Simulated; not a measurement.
# Sb2Au2P2Se6, PBE with spin-orbit coupling: a self-consistent calculation at fixed positions

Program: an electronic-structure code (development build), plane waves with its own PAW datasets. The cell is a known structure type with other elements put in, at an estimated volume. It was generated, and needn't be a real material.

## Input

Lengths are in Å, energies in eV and positions fractional. Keys for the starting density, mixing and convergence are left out.

```yaml
crystal:
  lattice:
    - [6.156568, 3.605166, 0.0]
    - [6.156568, -3.605166, 0.0]
    - [-1.948217, -3.605166, -7.237065]
  atoms:
    - { symbol: Sb, position: [0.0527, 0.28499, 0.76771] }
    - { symbol: Sb, position: [0.9473, 0.71501, 0.23229] }
    - { symbol: Au, position: [0.2386, 0.7614, 0.0] }
    - { symbol: Au, position: [0.7614, 0.2386, 0.0] }
    - { symbol: P, position: [0.3787, 0.0303, 0.3484] }
    - { symbol: P, position: [0.6213, 0.9697, 0.6516] }
    - { symbol: Se, position: [0.42261, 0.2355, 0.18711] }
    - { symbol: Se, position: [0.57739, 0.7645, 0.81289] }
    - { symbol: Se, position: [0.99352, 0.80697, 0.67271] }
    - { symbol: Se, position: [0.52032, 0.67919, 0.32729] }
    - { symbol: Se, position: [0.00648, 0.19303, 0.32729] }
    - { symbol: Se, position: [0.47968, 0.32081, 0.67271] }
kpoints:
  mp_grid: { grid: [4, 3, 3], shift: [0.0, 0.5, 0.0] }
magnetization:
  noncollinear: true
  spin_orbit: true
scf:
  occupations: { method: fermi_dirac, width: 0.0537 }
hamiltonian:
  pseudopotentials: { kind: paw_fr }
  xc: pbe
basis:
  ecutwfc: 420
```

## Result

- Free energy: -73672.0849 eV per cell, -6139.3404 eV per atom (its zero depends on the PAW datasets)
- Energy extrapolated to zero smearing: -73672.0582 eV per cell
- Valence electrons: 174
- k-points at the start of the run: 19
- Spin: spinor wavefunctions, with every site's spin moment under 0.01 μB

Electrons near each atom are the smooth valence density's integral over a sphere (radii in Å: Sb 1.40, Au 1.40, P 1.39, Se 1.40). The spheres may overlap, only waves up to 11 Å⁻¹ are summed, and the values aren't ionic charges.

| Atom | Electrons |
|---|---|
| Sb 1 | 12.74 |
| Sb 2 | 12.74 |
| Au 3 | 17.83 |
| Au 4 | 17.83 |
| P 5 | 5.00 |
| P 6 | 5.00 |
| Se 7 | 14.95 |
| Se 8 | 14.95 |
| Se 9 | 15.07 |
| Se 10 | 15.07 |
| Se 11 | 15.07 |
| Se 12 | 15.07 |

Long-wave Fourier components of the smooth valence density, as its integral over the cell times exp(-iG·r), in electrons:

| h k l | d, Å | Re | Im |
|---|---|---|---|
| 0 0 1 | 7.237 | 16.7 | 0.00 |
| 0 1 0 | 5.970 | 4.54 | 0.00 |
| 1 0 -1 | 5.970 | 4.54 | 0.00 |
| 1 1 0 | 5.945 | 15.8 | 0.00 |
| 1 0 0 | 5.415 | -3.93 | 0.00 |
| 0 1 1 | 5.415 | -3.92 | 0.00 |
| 1 1 -1 | 5.322 | 27.7 | 0.00 |
| 1 1 1 | 4.101 | 10.4 | 0.00 |
| 0 1 -1 | 4.075 | 4.28 | 0.00 |
| 1 0 -2 | 4.075 | 4.29 | 0.00 |
| 0 0 2 | 3.619 | -38.3 | 0.00 |
| 1 -1 -1 | 3.605 | -26.0 | 0.00 |
| 0 1 2 | 3.573 | -6.95 | 0.00 |
| 1 0 1 | 3.573 | -6.95 | 0.00 |

This state isn't known to be the ground state.
